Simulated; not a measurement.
# AuTiS2, a composed functional: a self-consistent calculation at fixed positions

Program: an electronic-structure code (development build), plane waves with its own PAW datasets. The cell is a known structure type with other elements put in, then strained and with its atoms displaced. It was generated, and needn't be a real material.

## Input

Lengths are in Å, energies in eV and positions fractional. Keys for the starting density, mixing and convergence are left out.

```yaml
crystal:
  lattice:
    - [1.757101, 3.05677, -0.005743]
    - [-1.761139, 3.059101, -0.016903]
    - [-1.736866, 0.993612, 7.223066]
  atoms:
    - { symbol: Au, position: [0.831337, 0.369068, 0.492947] }
    - { symbol: Ti, position: [0.372562, 0.296466, 0.995553] }
    - { symbol: S, position: [0.906384, 0.185316, 0.805921] }
    - { symbol: S, position: [0.689261, 0.564345, 0.146778] }
kpoints:
  mp_grid: { grid: [4, 4, 2], shift: [0, 0, 0] }
magnetization:
  spin_polarized: false
scf:
  occupations: { method: gaussian, width: 0.1567 }
hamiltonian:
  pseudopotentials: { kind: paw }
  xc:
    exchange: pbe
    correlation: pbe
    exx: { coeff: 0.351, omega: 0.241 }
basis:
  ecutwfc: 420
```

## Result

The hybrid ran on the mesh above. Its free energy and density were then corrected to a 6×6×3 mesh, by adding the change that a PBE run showed between the two meshes.

- Free energy: -17460.8846 eV per cell, -4365.2211 eV per atom (its zero depends on the PAW datasets)
- Valence electrons: 43
- k-points at the start of the run: 20
- Spin: not polarised

Electrons near each atom are the smooth valence density's integral over a sphere (radii in Å: Au 1.40, Ti 1.40, S 1.32). The spheres may overlap, only waves up to 11 Å⁻¹ are summed, and the values aren't ionic charges.

| Atom | Electrons |
|---|---|
| Au 1 | 17.84 |
| Ti 2 | 11.33 |
| S 3 | 5.64 |
| S 4 | 5.69 |

Long-wave Fourier components of the smooth valence density, as its integral over the cell times exp(-iG·r), in electrons:

| h k l | d, Å | Re | Im |
|---|---|---|---|
| 0 0 1 | 7.232 | -1.66 | 0.30 |
| 0 0 2 | 3.616 | 18.2 | 0.57 |
| 1 1 0 | 3.031 | 2.28 | -9.03 |
| 1 0 0 | 3.019 | 1.87 | 9.00 |
| 0 1 1 | 3.018 | 7.75 | 4.69 |
| 0 1 0 | 2.944 | -11.2 | -16.5 |
| 1 1 1 | 2.938 | -7.64 | 16.8 |
| 1 0 -1 | 2.933 | -11.5 | -15.5 |
| 1 1 -1 | 2.672 | -4.60 | 12.5 |
| 1 0 1 | 2.659 | -8.58 | -10.3 |
| 0 1 2 | 2.649 | -5.94 | -10.9 |
| 0 1 -1 | 2.507 | 2.14 | -1.10 |
| 1 0 -2 | 2.492 | -0.88 | 1.18 |
| 1 1 2 | 2.491 | -1.66 | -1.64 |

This state isn't known to be the ground state.
